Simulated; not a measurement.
# Ce2Bi4Cu2, a composed functional: a self-consistent calculation at fixed positions

Program: an electronic-structure code (development build), plane waves with its own PAW datasets. The cell is a known structure type with other elements put in, at an estimated volume. It was generated, and needn't be a real material.

## Input

Lengths are in Å, energies in eV and positions fractional. Keys for the starting density, mixing and convergence are left out.

```yaml
crystal:
  lattice:
    - [4.392951, 0.0, 0.0]
    - [0.0, 4.392951, 0.0]
    - [0.0, 0.0, 10.310096]
  atoms:
    - { symbol: Ce, position: [0.25, 0.25, 0.2518] }
    - { symbol: Ce, position: [0.75, 0.75, 0.7482] }
    - { symbol: Bi, position: [0.25, 0.25, 0.6561] }
    - { symbol: Bi, position: [0.75, 0.75, 0.3439] }
    - { symbol: Bi, position: [0.75, 0.25, 0.5] }
    - { symbol: Bi, position: [0.25, 0.75, 0.5] }
    - { symbol: Cu, position: [0.75, 0.25, 0.0] }
    - { symbol: Cu, position: [0.25, 0.75, 0.0] }
kpoints:
  mp_grid: { grid: [4, 4, 2], shift: [0.0, 0.0, 0.5] }
magnetization:
  spin_polarized: false
scf:
  occupations: { method: cold, width: 0.1255 }
  lower_state_search: "off"
hamiltonian:
  pseudopotentials: { kind: paw }
  xc: { exchange: { b88: 0.9, rpbe: 0.1 }, correlation: lyp }
basis:
  ecutwfc: 420
```

## Result

- Free energy: -76131.9542 eV per cell, -9516.4943 eV per atom (its zero depends on the PAW datasets)
- Energy extrapolated to zero smearing: -76131.9524 eV per cell
- Valence electrons: 122
- k-points at the start of the run: 6
- Spin: not polarised

Electrons near each atom are the smooth valence density's integral over a sphere (radii in Å: Ce 1.40, Bi 1.40, Cu 1.40). The spheres may overlap, only waves up to 11 Å⁻¹ are summed, and the values aren't ionic charges.

| Atom | Electrons |
|---|---|
| Ce 1 | 9.41 |
| Ce 2 | 9.41 |
| Bi 3 | 13.37 |
| Bi 4 | 13.37 |
| Bi 5 | 13.43 |
| Bi 6 | 13.43 |
| Cu 7 | 18.16 |
| Cu 8 | 18.16 |

Long-wave Fourier components of the smooth valence density, as its integral over the cell times exp(-iG·r), in electrons:

| h k l | d, Å | Re | Im |
|---|---|---|---|
| 0 0 1 | 10.310 | -6.89 | 0.00 |
| 0 0 2 | 5.155 | 32.2 | 0.00 |
| 0 1 1 | 4.041 | 3.48 | 0.00 |
| 0 1 -1 | 4.041 | -3.48 | 0.00 |
| 1 0 1 | 4.041 | 3.48 | 0.00 |
| 1 0 -1 | 4.041 | -3.48 | 0.00 |
| 0 0 3 | 3.437 | 31.2 | 0.00 |
| 0 1 2 | 3.344 | -15.8 | 0.00 |
| 0 1 -2 | 3.344 | 15.8 | 0.00 |
| 1 0 2 | 3.344 | -15.8 | 0.00 |
| 1 0 -2 | 3.344 | 15.8 | 0.00 |
| 1 1 0 | 3.106 | 19.9 | 0.00 |
| 1 -1 0 | 3.106 | -19.9 | 0.00 |
| 1 1 1 | 2.974 | 22.2 | 0.00 |

This state isn't known to be the ground state.
